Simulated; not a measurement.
# CoFe3N, a composed functional: a self-consistent calculation at fixed positions

Program: an electronic-structure code (development build), plane waves with its own PAW datasets. The cell is a known structure type with other elements put in, at an estimated volume. It was generated, and needn't be a real material.

## Input

Lengths are in Å, energies in eV and positions fractional. Keys for the starting density, mixing and convergence are left out.

```yaml
crystal:
  lattice:
    - [3.724847, 0.0, 0.0]
    - [0.0, 3.724847, 0.0]
    - [0.0, 0.0, 3.724847]
  atoms:
    - { symbol: Co, position: [0.0, 0.0, 0.0] }
    - { symbol: Fe, position: [0.0, 0.5, 0.5] }
    - { symbol: Fe, position: [0.5, 0.0, 0.5] }
    - { symbol: Fe, position: [0.5, 0.5, 0.0] }
    - { symbol: "N", position: [0.5, 0.5, 0.5] }
kpoints:
  mp_grid: { grid: [5, 5, 5], shift: [0.0, 0.0, 0.0] }
magnetization:
  spin_polarized: false
scf:
  occupations: { method: fermi_dirac }
  lower_state_search: "off"
hamiltonian:
  pseudopotentials: { kind: paw }
  xc: { exchange: r2scan, correlation: pbe }
basis:
  ecutwfc: 500
```

## Result

- Free energy: -18968.8143 eV per cell, -3793.7629 eV per atom (its zero depends on the PAW datasets)
- Energy extrapolated to zero smearing: -18968.6472 eV per cell
- Valence electrons: 70
- k-points at the start of the run: 10
- Spin: not polarised

Electrons near each atom are the smooth valence density's integral over a sphere (radii in Å: Co 1.39, Fe 1.40, N 1.02). The spheres may overlap, only waves up to 11 Å⁻¹ are summed, and the values aren't ionic charges.

| Atom | Electrons |
|---|---|
| Co 1 | 16.67 |
| Fe 2 | 16.49 |
| Fe 3 | 16.49 |
| Fe 4 | 16.49 |
| N 5 | 5.39 |

Long-wave Fourier components of the smooth valence density, as its integral over the cell times exp(-iG·r), in electrons:

| h k l | d, Å | Re | Im |
|---|---|---|---|
| 0 0 1 | 3.725 | -2.61 | 0.00 |
| 0 1 0 | 3.725 | -2.61 | 0.00 |
| 1 0 0 | 3.725 | -2.61 | 0.00 |
| 0 1 1 | 2.634 | 4.09 | 0.00 |
| 0 1 -1 | 2.634 | 4.09 | 0.00 |
| 1 0 1 | 2.634 | 4.09 | 0.00 |
| 1 0 -1 | 2.634 | 4.09 | 0.00 |
| 1 1 0 | 2.634 | 4.09 | 0.00 |
| 1 -1 0 | 2.634 | 4.09 | 0.00 |
| 1 1 1 | 2.151 | 34.7 | 0.00 |
| 1 1 -1 | 2.151 | 34.7 | 0.00 |
| 1 -1 1 | 2.151 | 34.7 | 0.00 |
| 1 -1 -1 | 2.151 | 34.7 | 0.00 |
| 0 0 2 | 1.862 | 34.2 | 0.00 |

This state isn't known to be the ground state.
